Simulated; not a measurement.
# GaTiCo2, PBE: a self-consistent calculation at fixed positions

Program: an electronic-structure code (development build), plane waves with its own PAW datasets. The cell is strained, with displaced atoms. It was generated, and needn't be a real material.

## Input

Lengths are in Å, energies in eV and positions fractional. Keys for the starting density, mixing and convergence are left out.

```yaml
crystal:
  lattice:
    - [-0.021411, 2.836415, 2.880156]
    - [2.719998, -0.013224, 2.871969]
    - [2.798493, 2.906724, -0.091719]
  atoms:
    - { symbol: Ga, position: [0.963517, 0.024217, 0.024324] }
    - { symbol: Ti, position: [0.510555, 0.455827, 0.512543] }
    - { symbol: Co, position: [0.237425, 0.249015, 0.280963] }
    - { symbol: Co, position: [0.763981, 0.754913, 0.734092] }
kpoints:
  mp_grid: { grid: [6, 6, 5], shift: [0.5, 0.5, 0.0] }
magnetization:
  spin_polarized: false
scf:
  occupations: { method: fermi_dirac }
  lower_state_search: "off"
hamiltonian:
  pseudopotentials: { kind: paw }
  xc: pbe
basis:
  ecutwfc: 420
```

## Result

- Free energy: -16536.5089 eV per cell, -4134.1272 eV per atom (its zero depends on the PAW datasets)
- Energy extrapolated to zero smearing: -16536.4565 eV per cell
- Valence electrons: 59
- k-points at the start of the run: 90
- Spin: not polarised

Electrons near each atom are the smooth valence density's integral over a sphere (radii in Å: Ga 1.40, Ti 1.40, Co 1.39). The spheres may overlap, only waves up to 11 Å⁻¹ are summed, and the values aren't ionic charges.

| Atom | Electrons |
|---|---|
| Ga 1 | 12.70 |
| Ti 2 | 11.50 |
| Co 3 | 17.15 |
| Co 4 | 17.15 |

Long-wave Fourier components of the smooth valence density, as the integral over the cell of the density times exp(-iG·r), in electrons:

| h k l | d, Å | Re | Im |
|---|---|---|---|
| 0 0 1 | 3.388 | -2.37 | -0.66 |
| 1 0 0 | 3.281 | 3.69 | 2.69 |
| 0 1 0 | 3.264 | 2.39 | -3.62 |
| 1 1 1 | 3.248 | 2.95 | -1.84 |
| 1 1 0 | 2.920 | -8.85 | 2.64 |
| 1 0 1 | 2.877 | -8.79 | 0.93 |
| 0 1 1 | 2.768 | -8.97 | 0.18 |
| 0 1 -1 | 2.079 | 31.3 | 2.44 |
| 1 0 -1 | 2.045 | 30.4 | 3.49 |
| 2 1 1 | 2.021 | 30.9 | 0.06 |
| 1 1 2 | 2.014 | 30.4 | -3.42 |
| 1 -1 0 | 1.976 | 29.6 | 1.12 |
| 1 2 1 | 1.975 | 29.8 | -1.13 |
| 1 1 -1 | 1.784 | 6.43 | 0.38 |

This state isn't known to be the ground state. Spin polarisation was switched off, and a magnetic state may lie much lower.
